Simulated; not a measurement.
# Hg6Th2, r2SCAN +U: a self-consistent calculation at fixed positions

Program: an electronic-structure code (development build), plane waves with its own PAW datasets. The cell is a known structure type with other elements put in, then strained and with its atoms displaced. It was generated, and needn't be a real material.

## Input

Lengths are in Å, energies in eV and positions fractional. Keys for the starting density, mixing and convergence are left out.

```yaml
crystal:
  lattice:
    - [6.694898, -0.03258, -0.031787]
    - [-3.375664, 5.842552, 0.071986]
    - [-0.023767, 0.048427, 4.869971]
  atoms:
    - { symbol: Hg, position: [0.864055, 0.687035, 0.256333] }
    - { symbol: Hg, position: [0.137288, 0.829975, 0.751655] }
    - { symbol: Hg, position: [0.324972, 0.177385, 0.21326] }
    - { symbol: Hg, position: [0.150667, 0.333699, 0.752355] }
    - { symbol: Hg, position: [0.845699, 0.153338, 0.252682] }
    - { symbol: Hg, position: [0.656988, 0.831663, 0.765621] }
    - { symbol: Th, position: [0.323584, 0.65369, 0.281567] }
    - { symbol: Th, position: [0.653281, 0.326102, 0.771687] }
kpoints:
  mp_grid: { grid: [3, 3, 4], shift: [0.5, 0.5, 0.5] }
magnetization:
  spin_polarized: false
scf:
  occupations: { method: fermi_dirac }
  lower_state_search: "off"
hamiltonian:
  pseudopotentials: { kind: paw }
  xc: r2scan
  hubbard:
    projectors: all-electron-ortho-atomic
    sites: [{ species: Th, l: f, u_eff: 7.91 }]
basis:
  ecutwfc: 500
```

## Result

- Free energy: -109455.4956 eV per cell, -13681.9370 eV per atom (its zero depends on the PAW datasets)
- Energy extrapolated to zero smearing: -109455.4457 eV per cell
- Valence electrons: 144
- k-points at the start of the run: 18
- Spin: not polarised

Electrons near each atom are the smooth valence density's integral over a sphere (radii in Å: Hg 1.40, Th 1.40). The spheres may overlap, only waves up to 11 Å⁻¹ are summed, and the values aren't ionic charges.

| Atom | Electrons |
|---|---|
| Hg 1 | 18.73 |
| Hg 2 | 18.73 |
| Hg 3 | 18.76 |
| Hg 4 | 18.77 |
| Hg 5 | 18.72 |
| Hg 6 | 18.72 |
| Th 7 | 8.45 |
| Th 8 | 8.42 |

Eigenvalues of the Hubbard occupation matrices (for one spin):

- Th 7 5f: 0.01 0.01 0.01 0.01 0.01 0.01 0.02
- Th 8 5f: 0.01 0.01 0.01 0.01 0.01 0.01 0.02

Long-wave Fourier components of the smooth valence density, as the integral over the cell of the density times exp(-iG·r), in electrons:

| h k l | d, Å | Re | Im |
|---|---|---|---|
| 1 -1 0 | 5.829 | 12.8 | 1.77 |
| 0 1 0 | 5.825 | 10.3 | 0.96 |
| 1 0 0 | 5.781 | 16.6 | -1.49 |
| 0 0 1 | 4.869 | 4.40 | 0.44 |
| 0 1 1 | 3.772 | -12.6 | -5.30 |
| 1 -1 -1 | 3.770 | 16.7 | -0.39 |
| 1 0 1 | 3.727 | 9.56 | -3.19 |
| 1 0 -1 | 3.721 | -14.7 | 0.94 |
| 1 -1 1 | 3.704 | -11.4 | -4.94 |
| 0 1 -1 | 3.701 | 17.6 | -2.11 |
| 1 -2 0 | 3.373 | -17.9 | 1.66 |
| 2 -1 0 | 3.347 | -17.6 | -5.25 |
| 1 1 0 | 3.345 | -17.9 | 6.30 |
| 2 -2 0 | 2.914 | -48.2 | -2.52 |

This state isn't known to be the ground state.
